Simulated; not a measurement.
# CH4, a composed functional: a self-consistent calculation at fixed positions

Program: an electronic-structure code (development build), plane waves with its own PAW datasets. The system is an isolated atom, molecule or cluster in a periodic box.

## Input

Lengths are in Å, energies in eV and positions fractional. Keys for the starting density, mixing and convergence are left out.

```yaml
crystal:
  lattice:
    - [12.875052, 0.0, 0.0]
    - [0.0, 13.214966, 0.0]
    - [0.0, 0.0, 12.868383]
  atoms:
    - { symbol: C, position: [0.480559019, 0.508927952, 0.489238528] }
    - { symbol: H, position: [0.556573759, 0.494108122, 0.468076303] }
    - { symbol: H, position: [0.443426241, 0.432020469, 0.458200837] }
    - { symbol: H, position: [0.451368342, 0.567979531, 0.44365606] }
    - { symbol: H, position: [0.471103461, 0.518129245, 0.55634394] }
kpoints:
  mp_grid: { grid: [1, 1, 1], shift: [0.0, 0.0, 0.0] }
magnetization:
  spin_polarized: false
scf:
  occupations: { method: fermi_dirac, width: 0.0159 }
  lower_state_search: "off"
hamiltonian:
  pseudopotentials: { kind: paw }
  xc: { exchange: { b88: 0.52, pbe: 0.48 }, correlation: pbe }
basis:
  ecutwfc: 420
```

## Result

- Free energy: -314.8666 eV per cell, -62.9733 eV per atom (its zero depends on the PAW datasets)
- Energy extrapolated to zero smearing: -314.8666 eV per cell
- Valence electrons: 8
- k-points at the start of the run: 1
- Spin: not polarised

Electrons near each atom are the smooth valence density's integral over a sphere (radii in Å: C 1.06, H 0.66). The spheres may overlap, only waves up to 11 Å⁻¹ are summed, and the values aren't ionic charges.

| Atom | Electrons |
|---|---|
| C 1 | 4.85 |
| H 2 | 0.95 |
| H 3 | 0.76 |
| H 4 | 0.93 |
| H 5 | 1.19 |

Long-wave Fourier components of the smooth valence density, as its integral over the cell times exp(-iG·r), in electrons:

| h k l | d, Å | Re | Im |
|---|---|---|---|
| 0 1 0 | 13.215 | -7.62 | 0.29 |
| 1 0 0 | 12.875 | -7.58 | -0.95 |
| 0 0 1 | 12.868 | -7.62 | -0.71 |
| 1 1 0 | 9.222 | 7.26 | 0.58 |
| 1 -1 0 | 9.222 | 7.20 | 1.16 |
| 0 1 1 | 9.219 | 7.28 | 0.38 |
| 0 1 -1 | 9.219 | 7.26 | -0.91 |
| 1 0 1 | 9.102 | 7.13 | 1.54 |
| 1 0 -1 | 9.102 | 7.32 | 0.24 |
| 1 1 1 | 7.496 | -6.85 | -1.15 |
| 1 1 -1 | 7.496 | -6.99 | 0.04 |
| 1 -1 1 | 7.496 | -6.78 | -1.68 |
| 1 -1 -1 | 7.496 | -6.95 | -0.50 |
| 0 2 0 | 6.607 | 6.61 | -0.54 |

This state isn't known to be the ground state.
